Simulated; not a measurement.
# LuAl8Fe4, PBE: a self-consistent calculation at fixed positions

Program: an electronic-structure code (development build), plane waves with its own PAW datasets. The cell matches entry 8104154 of the Crystallography Open Database, at 0.983 times its volume per atom.

## Input

Lengths are in Å, energies in eV and positions fractional. Keys for the starting density, mixing and convergence are left out.

```yaml
crystal:
  lattice:
    - [0.0, 0.0, 5.015472]
    - [4.338039, -4.338039, 2.507736]
    - [4.338039, 4.338039, -2.507736]
  atoms:
    - { symbol: Lu, position: [0.0, 0.0, 0.0] }
    - { symbol: Al, position: [0.5, 0.7807, 0.7807] }
    - { symbol: Al, position: [0.2807, 0.2193, 0.7807] }
    - { symbol: Al, position: [0.5, 0.2193, 0.2193] }
    - { symbol: Al, position: [0.7193, 0.7807, 0.2193] }
    - { symbol: Al, position: [0.0, 0.34049, 0.34049] }
    - { symbol: Al, position: [0.34049, 0.65951, 0.34049] }
    - { symbol: Al, position: [0.0, 0.65951, 0.65951] }
    - { symbol: Al, position: [0.65951, 0.34049, 0.65951] }
    - { symbol: Fe, position: [0.5, 0.0, 0.5] }
    - { symbol: Fe, position: [0.5, 0.5, 0.0] }
    - { symbol: Fe, position: [0.0, 0.0, 0.5] }
    - { symbol: Fe, position: [0.0, 0.5, 0.0] }
kpoints:
  mp_grid: { grid: [4, 3, 3], shift: [0.0, 0.5, 0.5] }
magnetization:
  spin_polarized: false
scf:
  occupations: { method: fermi_dirac }
  lower_state_search: "off"
hamiltonian:
  pseudopotentials: { kind: paw }
  xc: pbe
basis:
  ecutwfc: 420
```

## Result

- Free energy: -36959.3399 eV per cell, -2843.0261 eV per atom (its zero depends on the PAW datasets)
- Energy extrapolated to zero smearing: -36959.0966 eV per cell
- Valence electrons: 113
- k-points at the start of the run: 14
- Spin: not polarised

Electrons near each atom are the smooth valence density's integral over a sphere (radii in Å: Lu 1.40, Al 1.40, Fe 1.40). The spheres may overlap, only waves up to 11 Å⁻¹ are summed, and the values aren't ionic charges.

| Atom | Electrons |
|---|---|
| Lu 1 | 22.94 |
| Al 2 | 2.48 |
| Al 3 | 2.48 |
| Al 4 | 2.48 |
| Al 5 | 2.48 |
| Al 6 | 2.29 |
| Al 7 | 2.29 |
| Al 8 | 2.29 |
| Al 9 | 2.29 |
| Fe 10 | 16.02 |
| Fe 11 | 16.02 |
| Fe 12 | 16.02 |
| Fe 13 | 16.02 |

Long-wave Fourier components of the smooth valence density, as its integral over the cell times exp(-iG·r), in electrons:

| h k l | d, Å | Re | Im |
|---|---|---|---|
| 0 0 1 | 6.135 | 19.6 | 0.00 |
| 0 1 0 | 6.135 | 19.6 | 0.00 |
| 1 0 0 | 4.342 | 18.4 | 0.00 |
| 1 0 -1 | 4.342 | 18.4 | 0.00 |
| 1 1 0 | 4.342 | 18.4 | 0.00 |
| 1 1 -1 | 4.342 | 18.4 | 0.00 |
| 0 1 1 | 4.338 | -32.0 | 0.00 |
| 0 1 -1 | 4.338 | -32.0 | 0.00 |
| 1 0 1 | 3.069 | 17.2 | 0.00 |
| 1 0 -2 | 3.069 | 17.2 | 0.00 |
| 1 1 1 | 3.069 | 17.2 | 0.00 |
| 1 1 -2 | 3.069 | 17.2 | 0.00 |
| 1 2 0 | 3.069 | 17.2 | 0.00 |
| 1 2 -1 | 3.069 | 17.2 | 0.00 |

This state isn't known to be the ground state.
